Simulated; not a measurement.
# V2As2, r2SCAN +U: a self-consistent calculation at fixed positions

Program: an electronic-structure code (development build), plane waves with its own PAW datasets. The cell is a known structure type with other elements put in, at an estimated volume. It was generated, and needn't be a real material.

## Input

Lengths are in Å, energies in eV and positions fractional. Keys for the starting density, mixing and convergence are left out.

```yaml
crystal:
  lattice:
    - [5.30997822, 2.65498911, 2.65498911]
    - [2.65498911, 5.30997822, 2.65498911]
    - [2.65498911, 2.65498911, 5.30997822]
  atoms:
    - { symbol: V, position: [0.0, 0.0, 0.0], spin: 1.4 }
    - { symbol: V, position: [0.5, 0.5, 0.5], spin: -1.4 }
    - { symbol: As, position: [0.25, 0.25, 0.25] }
    - { symbol: As, position: [0.75, 0.75, 0.75] }
  symmetry: { detect: false, time_reversal: true }
kpoints:
  mp_grid: { grid: [6, 6, 6], shift: [0.5, 0.5, 0.5] }
magnetization:
  spin_polarized: true
scf:
  occupations: { method: gaussian, width: 0.0177 }
hamiltonian:
  pseudopotentials: { kind: paw }
  xc: r2scan
  hubbard:
    projectors: all-electron-ortho-atomic
    sites: [{ species: V, l: d, u_eff: 5.19 }]
basis:
  ecutwfc: 500
```

## Result

- Free energy: -15559.1640 eV per cell, -3889.7910 eV per atom (its zero depends on the PAW datasets)
- Energy extrapolated to zero smearing: -15559.1639 eV per cell
- Valence electrons: 56
- k-points at the start of the run: 108
- Spin: collinear
- Total spin moment of the cell: about 0.8 μB

Electrons near each atom are the smooth valence density's integral over a sphere (radii in Å: V 1.40, As 1.40). The spheres may overlap, only waves up to 11 Å⁻¹ are summed, and the values aren't ionic charges. The spin moments are the program's own, from other spheres that don't overlap.

| Atom | Electrons | Spin moment, μB |
|---|---|---|
| V 1 | 11.93 | 2.72 |
| V 2 | 11.86 | -2.42 |
| As 3 | 14.31 | 0.12 |
| As 4 | 14.31 | 0.12 |

Long-wave Fourier components of the smooth valence density, as the integral over the cell of the density times exp(-iG·r), in electrons:

| h k l | d, Å | Re | Im |
|---|---|---|---|
| 1 1 1 | 6.131 | 0.04 | 0.00 |
| 0 0 1 | 3.202 | 0.08 | 0.00 |
| 0 1 0 | 3.202 | 0.05 | 0.00 |
| 1 0 0 | 3.202 | 0.05 | 0.00 |
| 0 1 1 | 3.066 | -3.65 | 0.00 |
| 1 0 1 | 3.066 | -3.65 | 0.00 |
| 1 1 0 | 3.066 | -3.66 | 0.00 |
| 2 2 2 | 3.066 | -3.64 | 0.00 |
| 1 1 2 | 2.655 | 33.5 | 0.00 |
| 1 2 1 | 2.655 | 33.7 | 0.00 |
| 2 1 1 | 2.655 | 33.7 | 0.00 |
| 1 2 2 | 2.436 | 0.10 | 0.00 |
| 2 1 2 | 2.436 | 0.10 | 0.00 |
| 2 2 1 | 2.436 | 0.05 | 0.00 |

This state isn't known to be the ground state.
